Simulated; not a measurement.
# EuZn2Mg2, r2SCAN: a self-consistent calculation at fixed positions

Program: an electronic-structure code (development build), plane waves with its own PAW datasets. The cell is a known structure type with other elements put in, then strained and with its atoms displaced. It was generated, and needn't be a real material.

## Input

Lengths are in Å, energies in eV and positions fractional. Keys for the starting density, mixing and convergence are left out.

```yaml
crystal:
  lattice:
    - [4.399425, -0.015623, 0.011559]
    - [-2.213243, 3.875956, -0.004111]
    - [0.018983, 0.003164, 7.185808]
  atoms:
    - { symbol: Eu, position: [0.00675, 0.978189, 0.002518] }
    - { symbol: Zn, position: [0.649602, 0.365948, 0.245289] }
    - { symbol: Zn, position: [0.301873, 0.651664, 0.764215] }
    - { symbol: Mg, position: [0.673074, 0.326689, 0.644669] }
    - { symbol: Mg, position: [0.331084, 0.658926, 0.362689] }
kpoints:
  mp_grid: { grid: [5, 5, 3], shift: [0.0, 0.5, 0.0] }
magnetization:
  spin_polarized: false
scf:
  occupations: { method: gaussian, width: 0.2433 }
  lower_state_search: standard
hamiltonian:
  pseudopotentials: { kind: paw }
  xc: r2scan
basis:
  ecutwfc: 500
```

## Result

- Free energy: -19276.6066 eV per cell, -3855.3213 eV per atom (its zero depends on the PAW datasets)
- Energy extrapolated to zero smearing: -19276.5099 eV per cell
- Valence electrons: 61
- k-points at the start of the run: 38
- Spin: not polarised

Electrons near each atom are the smooth valence density's integral over a sphere (radii in Å: Eu 1.40, Zn 1.40, Mg 1.40). The spheres may overlap, only waves up to 11 Å⁻¹ are summed, and the values aren't ionic charges.

| Atom | Electrons |
|---|---|
| Eu 1 | 14.67 |
| Zn 2 | 11.30 |
| Zn 3 | 11.30 |
| Mg 4 | 8.93 |
| Mg 5 | 8.93 |

Long-wave Fourier components of the smooth valence density, as its integral over the cell times exp(-iG·r), in electrons:

| h k l | d, Å | Re | Im |
|---|---|---|---|
| 0 0 1 | 7.186 | 4.71 | -0.01 |
| 0 1 0 | 3.868 | -8.34 | 1.90 |
| 1 -1 0 | 3.836 | -4.35 | -3.21 |
| 1 0 0 | 3.813 | -4.59 | -1.73 |
| 0 0 2 | 3.593 | -10.3 | 0.89 |
| 0 1 1 | 3.407 | 10.5 | 2.88 |
| 0 1 -1 | 3.405 | 18.6 | 0.89 |
| 1 -1 1 | 3.390 | 8.45 | -6.27 |
| 1 -1 -1 | 3.378 | 20.9 | 2.27 |
| 1 0 1 | 3.375 | 20.1 | 1.51 |
| 1 0 -1 | 3.361 | 8.90 | -3.12 |
| 0 1 2 | 2.634 | 6.71 | -0.04 |
| 0 1 -2 | 2.631 | 32.0 | 2.60 |
| 1 -1 2 | 2.628 | 3.22 | -0.09 |

This state isn't known to be the ground state.
